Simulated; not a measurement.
# Ir4Ga4, a composed functional: a self-consistent calculation at fixed positions

Program: an electronic-structure code (development build), plane waves with its own PAW datasets. The cell is strained, with displaced atoms. It was generated, and needn't be a real material.

## Input

Lengths are in Å, energies in eV and positions fractional. Keys for the starting density, mixing and convergence are left out.

```yaml
crystal:
  lattice:
    - [6.091704, -0.002481, -0.009363]
    - [-0.002481, 6.114956, -0.010585]
    - [-0.004682, -0.005292, 3.045533]
  atoms:
    - { symbol: Ir, position: [0.276747, 0.252493, 0.511965] }
    - { symbol: Ir, position: [0.267729, 0.746205, 0.474643] }
    - { symbol: Ir, position: [0.721979, 0.248241, 0.530497] }
    - { symbol: Ir, position: [0.735069, 0.714296, 0.539226] }
    - { symbol: Ga, position: [0.971122, 0.014252, 0.989429] }
    - { symbol: Ga, position: [0.010695, 0.492112, 0.022462] }
    - { symbol: Ga, position: [0.508548, 0.00869, 0.062848] }
    - { symbol: Ga, position: [0.502379, 0.432799, 0.935734] }
kpoints:
  mp_grid: { grid: [3, 3, 6], shift: [0.5, 0.5, 0.0] }
magnetization:
  spin_polarized: false
scf:
  occupations: { method: fermi_dirac, width: 0.0401 }
  lower_state_search: "off"
hamiltonian:
  pseudopotentials: { kind: paw }
  xc: { exchange: r2scan, correlation: pbesol }
basis:
  ecutwfc: 500
```

## Result

- Free energy: -63029.6041 eV per cell, -7878.7005 eV per atom (its zero depends on the PAW datasets)
- Energy extrapolated to zero smearing: -63029.5954 eV per cell
- Valence electrons: 120
- k-points at the start of the run: 28
- Spin: not polarised

Electrons near each atom are the smooth valence density's integral over a sphere (radii in Å: Ir 1.40, Ga 1.40). The spheres may overlap, only waves up to 11 Å⁻¹ are summed, and the values aren't ionic charges.

| Atom | Electrons |
|---|---|
| Ir 1 | 16.43 |
| Ir 2 | 15.96 |
| Ir 3 | 16.59 |
| Ir 4 | 16.05 |
| Ga 5 | 12.16 |
| Ga 6 | 12.30 |
| Ga 7 | 12.66 |
| Ga 8 | 13.42 |

Long-wave Fourier components of the smooth valence density, as its integral over the cell times exp(-iG·r), in electrons:

| h k l | d, Å | Re | Im |
|---|---|---|---|
| 0 1 0 | 6.115 | -2.77 | -7.38 |
| 1 0 0 | 6.092 | -8.36 | 2.11 |
| 1 -1 0 | 4.317 | -1.30 | -4.55 |
| 1 1 0 | 4.314 | -0.25 | 6.17 |
| 0 2 0 | 3.058 | -6.47 | 0.33 |
| 2 0 0 | 3.046 | -3.16 | 0.98 |
| 0 0 1 | 3.046 | -4.98 | 3.02 |
| 1 -2 0 | 2.733 | 3.20 | 8.15 |
| 1 2 0 | 2.732 | 11.8 | -3.44 |
| 0 1 -1 | 2.730 | 0.02 | 0.73 |
| 1 0 -1 | 2.727 | 10.8 | 3.00 |
| 2 -1 0 | 2.727 | 2.85 | 9.29 |
| 2 1 0 | 2.725 | 1.97 | -1.76 |
| 0 1 1 | 2.722 | 5.90 | -9.47 |

This state isn't known to be the ground state.
